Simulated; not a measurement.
# Fe2Cl4O8, PBE: a self-consistent calculation at fixed positions

Program: an electronic-structure code (development build), plane waves with its own PAW datasets. The cell is a known structure type with other elements put in, then strained and with its atoms displaced. It was generated, and needn't be a real material.

## Input

Lengths are in Å, energies in eV and positions fractional. Keys for the starting density, mixing and convergence are left out.

```yaml
crystal:
  lattice:
    - [5.300318, 0.061798, -0.044714]
    - [2.582371, -6.038771, -0.108246]
    - [0.044692, -0.07826, -5.728174]
  atoms:
    - { symbol: Fe, position: [0.238316, 0.517098, 0.736986] }
    - { symbol: Fe, position: [0.744702, 0.501555, 0.24563] }
    - { symbol: Cl, position: [0.585662, 0.830939, 0.728055] }
    - { symbol: Cl, position: [0.933543, 0.146024, 0.7397] }
    - { symbol: Cl, position: [0.440934, 0.159582, 0.266418] }
    - { symbol: Cl, position: [0.073973, 0.843537, 0.234408] }
    - { symbol: O, position: [0.465614, 0.707836, 0.919339] }
    - { symbol: O, position: [0.015776, 0.296095, 0.911374] }
    - { symbol: O, position: [0.678925, 0.286932, 0.583444] }
    - { symbol: O, position: [0.818781, 0.694599, 0.595322] }
    - { symbol: O, position: [0.487777, 0.314496, 0.063769] }
    - { symbol: O, position: [0.982963, 0.701601, 0.093548] }
    - { symbol: O, position: [0.325423, 0.706695, 0.408083] }
    - { symbol: O, position: [0.177681, 0.303902, 0.406162] }
kpoints:
  mp_grid: { grid: [4, 3, 3], shift: [0.5, 0.0, 0.0] }
magnetization:
  spin_polarized: false
scf:
  occupations: { method: fermi_dirac }
  lower_state_search: "off"
hamiltonian:
  pseudopotentials: { kind: paw }
  xc: pbe
basis:
  ecutwfc: 420
```

## Result

- Free energy: -17792.2115 eV per cell, -1270.8722 eV per atom (its zero depends on the PAW datasets)
- Energy extrapolated to zero smearing: -17791.8694 eV per cell
- Valence electrons: 108
- k-points at the start of the run: 18
- Spin: not polarised

Electrons near each atom are the smooth valence density's integral over a sphere (radii in Å: Fe 1.40, Cl 1.28, O 0.95). The spheres may overlap, only waves up to 11 Å⁻¹ are summed, and the values aren't ionic charges.

| Atom | Electrons |
|---|---|
| Fe 1 | 14.96 |
| Fe 2 | 14.92 |
| Cl 3 | 7.81 |
| Cl 4 | 7.26 |
| Cl 5 | 7.27 |
| Cl 6 | 7.61 |
| O 7 | 5.69 |
| O 8 | 5.69 |
| O 9 | 5.71 |
| O 10 | 5.95 |
| O 11 | 5.69 |
| O 12 | 5.89 |
| O 13 | 5.67 |
| O 14 | 5.72 |

Long-wave Fourier components of the smooth valence density, as its integral over the cell times exp(-iG·r), in electrons:

| h k l | d, Å | Re | Im |
|---|---|---|---|
| 0 1 0 | 6.067 | -29.7 | 2.15 |
| 0 0 1 | 5.726 | -1.25 | 0.12 |
| 1 0 0 | 4.898 | 0.52 | -0.87 |
| 1 1 0 | 4.815 | 1.06 | 0.67 |
| 0 1 1 | 4.224 | -1.10 | 0.94 |
| 0 1 -1 | 4.107 | 0.48 | -0.02 |
| 1 1 1 | 3.734 | -8.39 | -0.34 |
| 1 0 1 | 3.729 | 9.97 | 0.89 |
| 1 0 -1 | 3.714 | -8.69 | -1.80 |
| 1 1 -1 | 3.638 | 10.5 | -0.87 |
| 1 -1 0 | 3.252 | -0.86 | 0.62 |
| 1 2 0 | 3.180 | 0.79 | 0.07 |
| 0 2 0 | 3.033 | -11.1 | -2.47 |
| 0 0 2 | 2.863 | -18.0 | -2.96 |

This state isn't known to be the ground state.
